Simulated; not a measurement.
# Sb2LaAu2, PBE: a self-consistent calculation at fixed positions

Program: an electronic-structure code (development build), plane waves with its own PAW datasets. The cell is a known structure type with other elements put in, at an estimated volume. It was generated, and needn't be a real material.

## Input

Lengths are in Å, energies in eV and positions fractional. Keys for the starting density, mixing and convergence are left out.

```yaml
crystal:
  lattice:
    - [0.0, 4.803136, 0.0]
    - [4.803136, 0.0, 0.0]
    - [2.401568, 2.401568, -5.485761]
  atoms:
    - { symbol: Sb, position: [0.375, 0.375, 0.25] }
    - { symbol: Sb, position: [0.625, 0.625, 0.75] }
    - { symbol: La, position: [0.0, 0.0, 0.0] }
    - { symbol: Au, position: [0.75, 0.25, 0.5] }
    - { symbol: Au, position: [0.25, 0.75, 0.5] }
kpoints:
  mp_grid: { grid: [4, 4, 4], shift: [0.0, 0.0, 0.0] }
magnetization:
  spin_polarized: false
scf:
  occupations: { method: gaussian, width: 0.0338 }
  lower_state_search: "off"
hamiltonian:
  pseudopotentials: { kind: paw }
  xc: pbe
basis:
  ecutwfc: 420
```

## Result

- Free energy: -45519.7424 eV per cell, -9103.9485 eV per atom (its zero depends on the PAW datasets)
- Energy extrapolated to zero smearing: -45519.7412 eV per cell
- Valence electrons: 79
- k-points at the start of the run: 13
- Spin: not polarised

Electrons near each atom are the smooth valence density's integral over a sphere (radii in Å: Sb 1.40, La 1.40, Au 1.40). The spheres may overlap, only waves up to 11 Å⁻¹ are summed, and the values aren't ionic charges.

| Atom | Electrons |
|---|---|
| Sb 1 | 13.23 |
| Sb 2 | 13.23 |
| La 3 | 8.11 |
| Au 4 | 17.92 |
| Au 5 | 17.92 |

Long-wave Fourier components of the smooth valence density, as its integral over the cell times exp(-iG·r), in electrons:

| h k l | d, Å | Re | Im |
|---|---|---|---|
| 0 0 1 | 5.486 | -24.8 | 0.00 |
| 0 1 0 | 4.400 | -9.65 | 0.00 |
| 0 1 1 | 4.400 | -9.65 | 0.00 |
| 1 0 0 | 4.400 | -9.65 | 0.00 |
| 1 0 1 | 4.400 | -9.65 | 0.00 |
| 1 1 1 | 3.396 | -1.70 | 0.00 |
| 1 -1 0 | 3.396 | -1.70 | 0.00 |
| 0 1 2 | 2.910 | 15.9 | 0.00 |
| 0 1 -1 | 2.910 | 15.9 | 0.00 |
| 1 0 2 | 2.910 | 15.9 | 0.00 |
| 1 0 -1 | 2.910 | 15.9 | 0.00 |
| 1 1 0 | 2.888 | 26.3 | 0.00 |
| 1 1 2 | 2.888 | 26.3 | 0.00 |
| 1 -1 1 | 2.888 | 26.3 | 0.00 |

This state isn't known to be the ground state.
